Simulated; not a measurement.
# AsTmPd2, PBE: a self-consistent calculation at fixed positions

Program: an electronic-structure code (development build), plane waves with its own PAW datasets. The cell is a known structure type with other elements put in, then strained and with its atoms displaced. It was generated, and needn't be a real material.

## Input

Lengths are in Å, energies in eV and positions fractional. Keys for the starting density, mixing and convergence are left out.

```yaml
crystal:
  lattice:
    - [-0.003798, 3.247581, 3.273521]
    - [3.258009, -0.003503, 3.273226]
    - [3.261766, 3.251044, -0.00726]
  atoms:
    - { symbol: As, position: [0.00811, 0.024145, 0.054923] }
    - { symbol: Tm, position: [0.526385, 0.515072, 0.453926] }
    - { symbol: Pd, position: [0.176342, 0.181458, 0.352004] }
    - { symbol: Pd, position: [0.705618, 0.788518, 0.68318] }
kpoints:
  mp_grid: { grid: [5, 5, 5], shift: [0.5, 0.0, 0.5] }
magnetization:
  spin_polarized: false
scf:
  occupations: { method: fermi_dirac }
  lower_state_search: "off"
hamiltonian:
  pseudopotentials: { kind: paw }
  xc: pbe
basis:
  ecutwfc: 420
```

## Result

- Free energy: -31714.6758 eV per cell, -7928.6690 eV per atom (its zero depends on the PAW datasets)
- Energy extrapolated to zero smearing: -31714.4590 eV per cell
- Valence electrons: 74
- k-points at the start of the run: 63
- Spin: not polarised

Electrons near each atom are the smooth valence density's integral over a sphere (radii in Å: As 1.40, Tm 1.40, Pd 1.40). The spheres may overlap, only waves up to 11 Å⁻¹ are summed, and the values aren't ionic charges.

| Atom | Electrons |
|---|---|
| As 1 | 14.25 |
| Tm 2 | 21.17 |
| Pd 3 | 17.62 |
| Pd 4 | 17.53 |

Long-wave Fourier components of the smooth valence density, as its integral over the cell times exp(-iG·r), in electrons:

| h k l | d, Å | Re | Im |
|---|---|---|---|
| 0 0 1 | 3.774 | -19.9 | -7.43 |
| 1 0 0 | 3.768 | -3.71 | 3.28 |
| 0 1 0 | 3.768 | 2.62 | 0.80 |
| 1 1 1 | 3.763 | -5.36 | -5.48 |
| 1 1 0 | 3.277 | 6.18 | -16.6 |
| 0 1 1 | 3.262 | 1.12 | -1.47 |
| 1 0 1 | 3.251 | 4.44 | -7.85 |
| 1 0 -1 | 2.314 | 32.8 | 3.33 |
| 0 1 -1 | 2.310 | 31.7 | -1.04 |
| 1 2 1 | 2.309 | 35.1 | 1.54 |
| 2 1 1 | 2.305 | 33.2 | 5.61 |
| 1 -1 0 | 2.303 | 37.9 | 4.66 |
| 1 1 2 | 2.303 | 31.7 | 1.33 |
| 1 1 -1 | 1.976 | 7.17 | 13.6 |

This state isn't known to be the ground state.
